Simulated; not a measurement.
# PtK2Br6, r2SCAN: a self-consistent calculation at fixed positions

Program: an electronic-structure code (development build), plane waves with its own PAW datasets. The cell is strained, with displaced atoms. It was generated, and needn't be a real material.

## Input

Lengths are in Å, energies in eV and positions fractional. Keys for the starting density, mixing and convergence are left out.

```yaml
crystal:
  lattice:
    - [0.002896, 5.145, 5.181531]
    - [5.258386, -0.027864, 5.212291]
    - [5.209625, 5.127, 0.020896]
  atoms:
    - { symbol: Pt, position: [0.011062, 0.010259, 0.99312] }
    - { symbol: K, position: [0.250696, 0.265531, 0.232291] }
    - { symbol: K, position: [0.763722, 0.754186, 0.740731] }
    - { symbol: Br, position: [0.761385, 0.240135, 0.245402] }
    - { symbol: Br, position: [0.236165, 0.742928, 0.251949] }
    - { symbol: Br, position: [0.232534, 0.765448, 0.762043] }
    - { symbol: Br, position: [0.755464, 0.235392, 0.753243] }
    - { symbol: Br, position: [0.23467, 0.250781, 0.768815] }
    - { symbol: Br, position: [0.758616, 0.761181, 0.247985] }
kpoints:
  mp_grid: { grid: [3, 3, 3], shift: [0.5, 0.0, 0.5] }
magnetization:
  spin_polarized: false
scf:
  occupations: { method: fermi_dirac }
  lower_state_search: "off"
hamiltonian:
  pseudopotentials: { kind: paw }
  xc: r2scan
basis:
  ecutwfc: 500
```

## Result

- Free energy: -32389.0947 eV per cell, -3598.7883 eV per atom (its zero depends on the PAW datasets)
- Energy extrapolated to zero smearing: -32389.0939 eV per cell
- Valence electrons: 78
- k-points at the start of the run: 14
- Spin: not polarised

Electrons near each atom are the smooth valence density's integral over a sphere (radii in Å: Pt 1.40, K 1.40, Br 1.40). The spheres may overlap, only waves up to 11 Å⁻¹ are summed, and the values aren't ionic charges.

| Atom | Electrons |
|---|---|
| Pt 1 | 16.94 |
| K 2 | 7.78 |
| K 3 | 7.78 |
| Br 4 | 6.08 |
| Br 5 | 6.09 |
| Br 6 | 6.09 |
| Br 7 | 6.06 |
| Br 8 | 6.15 |
| Br 9 | 6.05 |

Long-wave Fourier components of the smooth valence density, as the integral over the cell of the density times exp(-iG·r), in electrons:

| h k l | d, Å | Re | Im |
|---|---|---|---|
| 0 1 0 | 6.033 | 16.6 | -0.95 |
| 1 1 1 | 5.990 | 16.4 | -1.36 |
| 1 0 0 | 5.986 | 18.7 | -1.00 |
| 0 0 1 | 5.959 | 17.3 | 0.61 |
| 0 1 1 | 5.232 | 11.2 | -0.62 |
| 1 1 0 | 5.186 | 11.1 | 0.69 |
| 1 0 1 | 5.150 | 11.1 | -1.42 |
| 1 2 1 | 3.702 | 16.2 | -0.69 |
| 1 -1 0 | 3.687 | 16.4 | 0.63 |
| 1 0 -1 | 3.665 | 16.3 | -3.53 |
| 0 1 -1 | 3.658 | 16.1 | -3.82 |
| 1 1 2 | 3.654 | 16.2 | -0.92 |
| 2 1 1 | 3.651 | 16.2 | -3.26 |
| 0 2 1 | 3.165 | 10.7 | -0.88 |

This state isn't known to be the ground state.
